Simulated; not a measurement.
# Rb, PBE: a self-consistent calculation at fixed positions

Program: an electronic-structure code (development build), plane waves with its own PAW datasets. The cell is a known structure type with other elements put in, then strained and with its atoms displaced. It was generated, and needn't be a real material.

## Input

Lengths are in Å, energies in eV and positions fractional. Keys for the starting density, mixing and convergence are left out.

```yaml
crystal:
  lattice:
    - [-2.629456, 2.639346, 2.640737]
    - [2.633193, -2.635035, 2.640162]
    - [2.635885, 2.641464, -2.636425]
  atoms:
    - { symbol: Rb, position: [0.928002, 0.919177, 0.958358] }
kpoints:
  mp_grid: { grid: [5, 5, 5], shift: [0.5, 0.0, 0.0] }
magnetization:
  spin_polarized: false
scf:
  occupations: { method: fermi_dirac }
  lower_state_search: "off"
hamiltonian:
  pseudopotentials: { kind: paw }
  xc: pbe
basis:
  ecutwfc: 420
```

## Result

- Free energy: -3267.3226 eV per cell, -3267.3226 eV per atom (its zero depends on the PAW datasets)
- Energy extrapolated to zero smearing: -3267.3074 eV per cell
- Valence electrons: 9
- k-points at the start of the run: 63
- Spin: not polarised

Electrons near each atom are the smooth valence density's integral over a sphere (radii in Å: Rb 1.40). The spheres may overlap, only waves up to 11 Å⁻¹ are summed, and the values aren't ionic charges.

| Atom | Electrons |
|---|---|
| Rb 1 | 7.44 |

Long-wave Fourier components of the smooth valence density, as its integral over the cell times exp(-iG·r), in electrons:

| h k l | d, Å | Re | Im |
|---|---|---|---|
| 1 0 0 | 3.737 | 4.69 | 2.28 |
| 0 0 1 | 3.735 | 5.04 | 1.35 |
| 0 1 0 | 3.733 | 4.55 | 2.53 |
| 0 1 -1 | 3.731 | 5.06 | 1.27 |
| 1 0 -1 | 3.727 | 5.11 | 0.99 |
| 1 -1 0 | 3.725 | 5.19 | -0.29 |
| 1 1 -1 | 2.640 | 2.66 | 2.24 |
| 1 -1 1 | 2.640 | 3.40 | 0.71 |
| 1 -1 -1 | 2.635 | 3.29 | -1.08 |
| 1 0 1 | 2.159 | 1.73 | 1.50 |
| 1 1 0 | 2.158 | 1.32 | 1.88 |
| 0 1 1 | 2.156 | 1.64 | 1.59 |
| 0 1 -2 | 2.155 | 2.29 | -0.04 |
| 2 0 -1 | 2.154 | 1.83 | 1.37 |

This state isn't known to be the ground state.
